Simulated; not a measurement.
# TiDyS2, PBE: a self-consistent calculation at fixed positions

Program: an electronic-structure code (development build), plane waves with its own PAW datasets. The cell is disordered. It was generated, and needn't be a real material.

## Input

Lengths are in Å, energies in eV and positions fractional. Keys for the starting density, mixing and convergence are left out.

```yaml
crystal:
  lattice:
    - [4.148779, -0.088471, -0.583936]
    - [-0.461383, 4.497768, 0.628219]
    - [0.551889, 0.998216, 4.59866]
  atoms:
    - { symbol: Ti, position: [0.865495, 0.600204, 0.626391] }
    - { symbol: Dy, position: [0.168829, 0.030721, 0.007701] }
    - { symbol: S, position: [0.535793, 0.56023, 0.094567] }
    - { symbol: S, position: [0.722759, 0.1487, 0.407206] }
kpoints:
  mp_grid: { grid: [4, 4, 4], shift: [0.5, 0.5, 0.0] }
magnetization:
  spin_polarized: false
scf:
  occupations: { method: fermi_dirac }
  lower_state_search: "off"
hamiltonian:
  pseudopotentials: { kind: paw }
  xc: pbe
basis:
  ecutwfc: 420
```

## Result

- Free energy: -14907.6211 eV per cell, -3726.9053 eV per atom (its zero depends on the PAW datasets)
- Energy extrapolated to zero smearing: -14907.2353 eV per cell
- Valence electrons: 44
- k-points at the start of the run: 32
- Spin: not polarised

Electrons near each atom are the smooth valence density's integral over a sphere (radii in Å: Ti 1.40, Dy 1.40, S 1.32). The spheres may overlap, only waves up to 11 Å⁻¹ are summed, and the values aren't ionic charges.

| Atom | Electrons |
|---|---|
| Ti 1 | 10.75 |
| Dy 2 | 17.96 |
| S 3 | 5.46 |
| S 4 | 5.45 |

Long-wave Fourier components of the smooth valence density, as its integral over the cell times exp(-iG·r), in electrons:

| h k l | d, Å | Re | Im |
|---|---|---|---|
| 0 0 1 | 4.472 | 9.23 | 1.27 |
| 0 1 0 | 4.268 | 6.54 | 0.68 |
| 1 0 0 | 4.148 | 8.93 | -1.91 |
| 0 1 1 | 3.769 | 9.97 | -7.72 |
| 1 -1 0 | 3.207 | 8.19 | -15.8 |
| 1 0 1 | 3.077 | -1.74 | -12.0 |
| 1 0 -1 | 3.007 | 3.79 | -21.4 |
| 1 -1 -1 | 2.946 | 7.03 | -4.14 |
| 1 1 0 | 2.786 | 0.51 | -12.6 |
| 0 1 -1 | 2.678 | 15.8 | 1.13 |
| 1 1 1 | 2.656 | 8.99 | -18.7 |
| 1 -1 1 | 2.362 | 13.9 | -5.06 |
| 0 1 2 | 2.320 | 14.7 | 3.40 |
| 0 0 2 | 2.236 | 10.8 | -6.50 |

This state isn't known to be the ground state.
